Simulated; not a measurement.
# H4Rb4, PBE: a self-consistent calculation at fixed positions

Program: an electronic-structure code (development build), plane waves with its own PAW datasets. The cell is a crystal's, with a point defect. It was generated, and needn't be a real material.

## Input

Lengths are in Å, energies in eV and positions fractional. Keys for the starting density, mixing and convergence are left out.

```yaml
crystal:
  lattice:
    - [-3.080387, -0.000603, 3.057986]
    - [3.045249, -6.16514, 3.024054]
    - [3.02251, 6.141195, 2.998903]
  atoms:
    - { symbol: H, position: [0.03605, 0.007984, 0.008741] }
    - { symbol: Rb, position: [0.025052, 0.501912, 0.483145] }
    - { symbol: Rb, position: [0.474731, 0.99067, 0.493452] }
    - { symbol: Rb, position: [0.511383, 0.487992, 0.99732] }
    - { symbol: H, position: [0.029291, 0.251259, 0.752011] }
    - { symbol: H, position: [0.025008, 0.752913, 0.252902] }
    - { symbol: H, position: [0.530972, 0.255012, 0.250064] }
    - { symbol: Rb, position: [0.480399, 0.758049, 0.738645] }
kpoints:
  mp_grid: { grid: [4, 3, 3], shift: [0.0, 0.0, 0.0] }
magnetization:
  spin_polarized: false
scf:
  occupations: { method: fermi_dirac }
  lower_state_search: "off"
hamiltonian:
  pseudopotentials: { kind: paw }
  xc: pbe
basis:
  ecutwfc: 420
```

## Result

- Free energy: -13129.4537 eV per cell, -1641.1817 eV per atom (its zero depends on the PAW datasets)
- Energy extrapolated to zero smearing: -13129.4531 eV per cell
- Valence electrons: 40
- k-points at the start of the run: 19
- Spin: not polarised

Electrons near each atom are the smooth valence density's integral over a sphere (radii in Å: H 0.66, Rb 1.40). The spheres may overlap, only waves up to 11 Å⁻¹ are summed, and the values aren't ionic charges.

| Atom | Electrons |
|---|---|
| H 1 | 0.53 |
| Rb 2 | 7.49 |
| Rb 3 | 7.46 |
| Rb 4 | 7.45 |
| H 5 | 0.57 |
| H 6 | 0.58 |
| H 7 | 0.56 |
| Rb 8 | 7.50 |

Long-wave Fourier components of the smooth valence density, as its integral over the cell times exp(-iG·r), in electrons:

| h k l | d, Å | Re | Im |
|---|---|---|---|
| 0 1 0 | 7.040 | -5.93 | 6.14 |
| 0 0 1 | 7.003 | -6.77 | 5.19 |
| 0 1 -1 | 6.153 | -0.11 | -2.28 |
| 1 0 0 | 4.340 | -9.53 | -2.55 |
| 0 1 1 | 4.275 | -9.45 | -0.75 |
| 0 2 -1 | 3.706 | -3.34 | 5.08 |
| 1 -1 0 | 3.704 | -5.24 | 3.37 |
| 1 0 -1 | 3.700 | -4.57 | 6.40 |
| 0 1 -2 | 3.690 | -5.05 | -3.23 |
| 1 1 0 | 3.685 | -3.43 | -4.57 |
| 1 0 1 | 3.679 | -3.08 | -2.68 |
| 1 1 -1 | 3.547 | 7.89 | -0.21 |
| 1 -1 1 | 3.546 | 8.22 | -1.12 |
| 0 2 0 | 3.520 | 7.99 | 1.83 |

This state isn't known to be the ground state.
